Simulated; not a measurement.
# CsYCo2O5, PBE: a self-consistent calculation at fixed positions

Program: an electronic-structure code (development build), plane waves with its own PAW datasets. The cell is a known structure type with other elements put in, then strained and with its atoms displaced. It was generated, and needn't be a real material.

## Input

Lengths are in Å, energies in eV and positions fractional. Keys for the starting density, mixing and convergence are left out.

```yaml
crystal:
  lattice:
    - [3.978737, -0.006716, 0.027945]
    - [-0.006716, 4.043538, 0.004652]
    - [0.053865, 0.008967, 7.62776]
  atoms:
    - { symbol: Cs, position: [0.016028, 0.989211, 0.009537] }
    - { symbol: "Y", position: [0.004363, 0.999368, 0.491586] }
    - { symbol: Co, position: [0.48926, 0.501664, 0.256931] }
    - { symbol: Co, position: [0.508059, 0.493656, 0.752355] }
    - { symbol: O, position: [0.499217, 0.494686, 0.003474] }
    - { symbol: O, position: [0.007372, 0.491734, 0.320446] }
    - { symbol: O, position: [0.515426, 0.998246, 0.313549] }
    - { symbol: O, position: [0.972956, 0.500285, 0.68717] }
    - { symbol: O, position: [0.509402, 0.99484, 0.690877] }
  symmetry: { detect: false, time_reversal: true }
kpoints:
  mp_grid: { grid: [5, 5, 3], shift: [0.5, 0.5, 0.5] }
magnetization:
  spin_polarized: true
scf:
  occupations: { method: fermi_dirac, width: 0.0546 }
  lower_state_search: "off"
hamiltonian:
  pseudopotentials: { kind: paw }
  xc: pbe
basis:
  ecutwfc: 420
```

## Result

- Free energy: -22610.5356 eV per cell, -2512.2817 eV per atom (its zero depends on the PAW datasets)
- Energy extrapolated to zero smearing: -22610.4888 eV per cell
- Valence electrons: 84
- k-points at the start of the run: 38
- Spin: collinear
- Total spin moment of the cell: about 0.2 μB

Electrons near each atom are the smooth valence density's integral over a sphere (radii in Å: Cs 1.40, Y 1.40, Co 1.39, O 0.95). The spheres may overlap, only waves up to 11 Å⁻¹ are summed, and the values aren't ionic charges. The spin moments are the program's own, from other spheres that don't overlap.

| Atom | Electrons | Spin moment, μB |
|---|---|---|
| Cs 1 | 6.77 | 0.00 |
| Y 2 | 8.78 | 0.00 |
| Co 3 | 16.66 | -2.12 |
| Co 4 | 16.69 | 2.18 |
| O 5 | 5.59 | 0.01 |
| O 6 | 5.64 | -0.13 |
| O 7 | 5.63 | -0.11 |
| O 8 | 5.60 | 0.17 |
| O 9 | 5.59 | 0.14 |

Long-wave Fourier components of the smooth valence density, as its integral over the cell times exp(-iG·r), in electrons:

| h k l | d, Å | Re | Im |
|---|---|---|---|
| 0 0 1 | 7.627 | -5.69 | -0.88 |
| 0 1 0 | 4.043 | -21.3 | -0.26 |
| 1 0 0 | 3.978 | -21.3 | 0.53 |
| 0 0 2 | 3.814 | -25.4 | 2.07 |
| 0 1 1 | 3.576 | -6.09 | -0.40 |
| 0 1 -1 | 3.569 | -6.78 | 0.59 |
| 1 0 1 | 3.548 | -9.45 | -1.23 |
| 1 0 -1 | 3.507 | -4.57 | -0.23 |
| 1 -1 0 | 2.841 | 18.6 | -0.31 |
| 1 1 0 | 2.831 | 18.6 | 0.25 |
| 0 1 2 | 2.778 | 26.7 | -0.70 |
| 1 0 2 | 2.773 | 27.7 | -1.88 |
| 0 1 -2 | 2.771 | 26.1 | 1.49 |
| 1 0 -2 | 2.734 | 26.3 | -0.19 |

This state isn't known to be the ground state.
